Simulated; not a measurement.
# Ba2Fe4O8, PBE +U: a self-consistent calculation at fixed positions

Program: an electronic-structure code (development build), plane waves with its own PAW datasets. The cell is a known structure type with other elements put in, at an estimated volume. It was generated, and needn't be a real material.

## Input

Lengths are in Å, energies in eV and positions fractional. Keys for the starting density, mixing and convergence are left out.

```yaml
crystal:
  lattice:
    - [2.5579064, 4.43041934, 0.0]
    - [-2.5579064, 4.43041934, 0.0]
    - [0.0, 0.0, 8.61476701]
  atoms:
    - { symbol: Ba, position: [0.0, 0.0, 0.25] }
    - { symbol: Ba, position: [0.0, 0.0, 0.75] }
    - { symbol: Fe, position: [0.3333, 0.3334, 0.051] }
    - { symbol: Fe, position: [0.6666, 0.6667, 0.551] }
    - { symbol: Fe, position: [0.3333, 0.3334, 0.449] }
    - { symbol: Fe, position: [0.6667, 0.6667, 0.949] }
    - { symbol: O, position: [0.3333, 0.3334, 0.25] }
    - { symbol: O, position: [0.6666, 0.6667, 0.75] }
    - { symbol: O, position: [0.343, 0.657, 0.0] }
    - { symbol: O, position: [0.343, 0.0, 0.5] }
    - { symbol: O, position: [0.0, 0.343, 0.0] }
    - { symbol: O, position: [0.657, 0.343, 0.5] }
    - { symbol: O, position: [0.657, 0.0, 0.0] }
    - { symbol: O, position: [0.0, 0.657, 0.5] }
kpoints:
  mp_grid: { grid: [4, 4, 2], shift: [0.0, 0.0, 0.0] }
magnetization:
  spin_polarized: true
scf:
  occupations: { method: fermi_dirac }
hamiltonian:
  pseudopotentials: { kind: paw }
  xc: pbe
  hubbard:
    projectors: all-electron-ortho-atomic
    sites: [{ species: Fe, l: d, u: 3.51, j: 0.95 }]
basis:
  ecutwfc: 420
```

## Result

- Free energy: -34357.7141 eV per cell, -2454.1224 eV per atom (its zero depends on the PAW datasets)
- Energy extrapolated to zero smearing: -34357.7141 eV per cell
- Valence electrons: 132
- k-points at the start of the run: 20
- Spin: collinear
- Total spin moment of the cell: about 0.0 μB

Electrons near each atom are the smooth valence density's integral over a sphere (radii in Å: Ba 1.40, Fe 1.40, O 0.95). The spheres may overlap, only waves up to 11 Å⁻¹ are summed, and the values aren't ionic charges. The spin moments are the program's own, from other spheres that don't overlap.

| Atom | Electrons | Spin moment, μB |
|---|---|---|
| Ba 1 | 7.37 | 0.00 |
| Ba 2 | 7.37 | 0.00 |
| Fe 3 | 17.90 | 3.09 |
| Fe 4 | 17.90 | 3.09 |
| Fe 5 | 17.90 | -3.09 |
| Fe 6 | 17.90 | -3.09 |
| O 7 | 5.88 | 0.00 |
| O 8 | 5.88 | 0.00 |
| O 9 | 5.86 | 0.00 |
| O 10 | 5.86 | 0.00 |
| O 11 | 5.86 | 0.00 |
| O 12 | 5.86 | 0.00 |
| O 13 | 5.86 | 0.00 |
| O 14 | 5.86 | 0.00 |

Long-wave Fourier components of the smooth valence density, as its integral over the cell times exp(-iG·r), in electrons:

| h k l | d, Å | Re | Im |
|---|---|---|---|
| 0 1 0 | 4.430 | -21.3 | 0.01 |
| 1 0 0 | 4.430 | -21.3 | -0.01 |
| 1 1 0 | 4.430 | -21.3 | 0.00 |
| 0 0 2 | 4.307 | 52.4 | 0.00 |
| 0 1 1 | 3.940 | -23.0 | 0.01 |
| 0 1 -1 | 3.940 | 23.0 | -0.01 |
| 1 0 1 | 3.940 | -22.9 | 0.00 |
| 1 0 -1 | 3.940 | 23.0 | 0.01 |
| 1 1 1 | 3.940 | 22.9 | 0.00 |
| 1 1 -1 | 3.940 | -23.0 | 0.00 |
| 0 1 2 | 3.088 | -21.9 | 0.00 |
| 0 1 -2 | 3.088 | -21.9 | 0.00 |
| 1 0 2 | 3.088 | -21.9 | 0.00 |
| 1 0 -2 | 3.088 | -21.9 | -0.01 |

This state isn't known to be the ground state.
